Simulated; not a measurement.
# Au2Cl6K2, ωPBEh: a self-consistent calculation at fixed positions

Program: an electronic-structure code (development build), plane waves with its own PAW datasets. The cell is a known structure type with other elements put in, then strained and with its atoms displaced. It was generated, and needn't be a real material.

## Input

Lengths are in Å, energies in eV and positions fractional. Keys for the starting density, mixing and convergence are left out.

```yaml
crystal:
  lattice:
    - [0.006313, 7.359989, 0.006926]
    - [7.361908, 0.006313, 0.009395]
    - [3.677265, 3.678104, -5.364753]
  atoms:
    - { symbol: Au, position: [0.992393, 0.995658, 0.002014] }
    - { symbol: Au, position: [0.49921, 0.49971, 0.990766] }
    - { symbol: Cl, position: [0.22669, 0.226967, 0.994479] }
    - { symbol: Cl, position: [0.223093, 0.781074, 0.004368] }
    - { symbol: Cl, position: [0.779019, 0.772988, 0.998333] }
    - { symbol: Cl, position: [0.782153, 0.225544, 0.993307] }
    - { symbol: Cl, position: [0.714718, 0.716529, 0.573433] }
    - { symbol: Cl, position: [0.287316, 0.291118, 0.416635] }
    - { symbol: K, position: [0.746511, 0.245503, 0.499452] }
    - { symbol: K, position: [0.249204, 0.752104, 0.497859] }
kpoints:
  mp_grid: { grid: [2, 2, 2], shift: [0, 0, 0] }
magnetization:
  spin_polarized: false
scf:
  occupations: { method: fermi_dirac }
hamiltonian:
  pseudopotentials: { kind: paw }
  xc: wpbeh
total_charge: -1
basis:
  ecutwfc: 420
```

## Result

The hybrid ran on the mesh above. Its free energy and density were then corrected to a 3×3×4 mesh, by adding the change that a PBE run showed between the two meshes.

- Free energy: -35850.6714 eV per cell, -3585.0671 eV per atom (its zero depends on the PAW datasets)
- Valence electrons: 99
- k-points at the start of the run: 8
- Spin: not polarised

Electrons near each atom are the smooth valence density's integral over a sphere (radii in Å: Au 1.40, Cl 1.28, K 1.40). The spheres may overlap, only waves up to 11 Å⁻¹ are summed, and the values aren't ionic charges.

| Atom | Electrons |
|---|---|
| Au 1 | 18.12 |
| Au 2 | 17.99 |
| Cl 3 | 6.29 |
| Cl 4 | 6.32 |
| Cl 5 | 6.33 |
| Cl 6 | 6.33 |
| Cl 7 | 6.35 |
| Cl 8 | 6.32 |
| K 9 | 7.76 |
| K 10 | 7.76 |

Long-wave Fourier components of the smooth valence density, as its integral over the cell times exp(-iG·r), in electrons:

| h k l | d, Å | Re | Im |
|---|---|---|---|
| 0 1 0 | 6.080 | 1.26 | 0.44 |
| 1 0 0 | 6.078 | 1.26 | 0.64 |
| 1 0 1 | 6.067 | 0.78 | -0.55 |
| 0 1 1 | 6.066 | 1.03 | -0.76 |
| 0 0 1 | 5.373 | 31.0 | 0.64 |
| 1 1 1 | 5.209 | 29.7 | 1.22 |
| 1 -1 0 | 5.200 | 30.0 | 0.24 |
| 1 1 0 | 3.746 | 31.4 | 1.44 |
| 1 -1 1 | 3.738 | 31.6 | 0.67 |
| 1 -1 -1 | 3.736 | 31.8 | -0.57 |
| 1 1 2 | 3.734 | 31.6 | 2.12 |
| 0 2 1 | 3.681 | 30.8 | 1.62 |
| 2 0 1 | 3.680 | 30.7 | 2.96 |
| 0 1 -1 | 3.224 | 6.87 | 0.86 |

This state isn't known to be the ground state.
